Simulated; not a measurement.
# PrInPd2, PBE: a self-consistent calculation at fixed positions

Program: an electronic-structure code (development build), plane waves with its own PAW datasets. The cell is a known structure type with other elements put in, then strained and with its atoms displaced. It was generated, and needn't be a real material.

## Input

Lengths are in Å, energies in eV and positions fractional. Keys for the starting density, mixing and convergence are left out.

```yaml
crystal:
  lattice:
    - [-0.022897, 3.296219, 3.363909]
    - [3.349015, -0.023586, 3.364597]
    - [3.341392, 3.289284, -0.015963]
  atoms:
    - { symbol: Pr, position: [0.48589, 0.511028, 0.517301] }
    - { symbol: In, position: [0.008113, 0.985222, 0.996698] }
    - { symbol: Pd, position: [0.248924, 0.261026, 0.263747] }
    - { symbol: Pd, position: [0.73002, 0.771989, 0.749327] }
kpoints:
  mp_grid: { grid: [5, 5, 5], shift: [0.0, 0.0, 0.5] }
magnetization:
  spin_polarized: false
scf:
  occupations: { method: fermi_dirac }
  lower_state_search: "off"
hamiltonian:
  pseudopotentials: { kind: paw }
  xc: pbe
basis:
  ecutwfc: 420
```

## Result

- Free energy: -26480.1318 eV per cell, -6620.0330 eV per atom (its zero depends on the PAW datasets)
- Energy extrapolated to zero smearing: -26479.9375 eV per cell
- Valence electrons: 62
- k-points at the start of the run: 63
- Spin: not polarised

Electrons near each atom are the smooth valence density's integral over a sphere (radii in Å: Pr 1.40, In 1.40, Pd 1.40). The spheres may overlap, only waves up to 11 Å⁻¹ are summed, and the values aren't ionic charges.

| Atom | Electrons |
|---|---|
| Pr 1 | 10.62 |
| In 2 | 11.62 |
| Pd 3 | 17.40 |
| Pd 4 | 17.40 |

Long-wave Fourier components of the smooth valence density, as the integral over the cell of the density times exp(-iG·r), in electrons:

| h k l | d, Å | Re | Im |
|---|---|---|---|
| 0 1 0 | 3.874 | 2.48 | 1.28 |
| 1 0 0 | 3.873 | -0.06 | -1.25 |
| 0 0 1 | 3.862 | 0.36 | 1.07 |
| 1 1 1 | 3.837 | 3.51 | 1.09 |
| 1 1 0 | 3.372 | -10.5 | 1.44 |
| 0 1 1 | 3.357 | -10.4 | 3.46 |
| 1 0 1 | 3.304 | -10.4 | -1.01 |
| 1 0 -1 | 2.384 | 28.1 | 2.31 |
| 1 2 1 | 2.373 | 27.7 | -3.04 |
| 0 1 -1 | 2.366 | 27.9 | -0.59 |
| 1 -1 0 | 2.366 | 27.6 | 2.85 |
| 2 1 1 | 2.354 | 27.7 | -0.16 |
| 1 1 2 | 2.344 | 27.3 | -2.39 |
| 1 1 -1 | 2.033 | 2.66 | -0.22 |

This state isn't known to be the ground state. Spin polarisation was switched off, and a magnetic state may lie much lower.
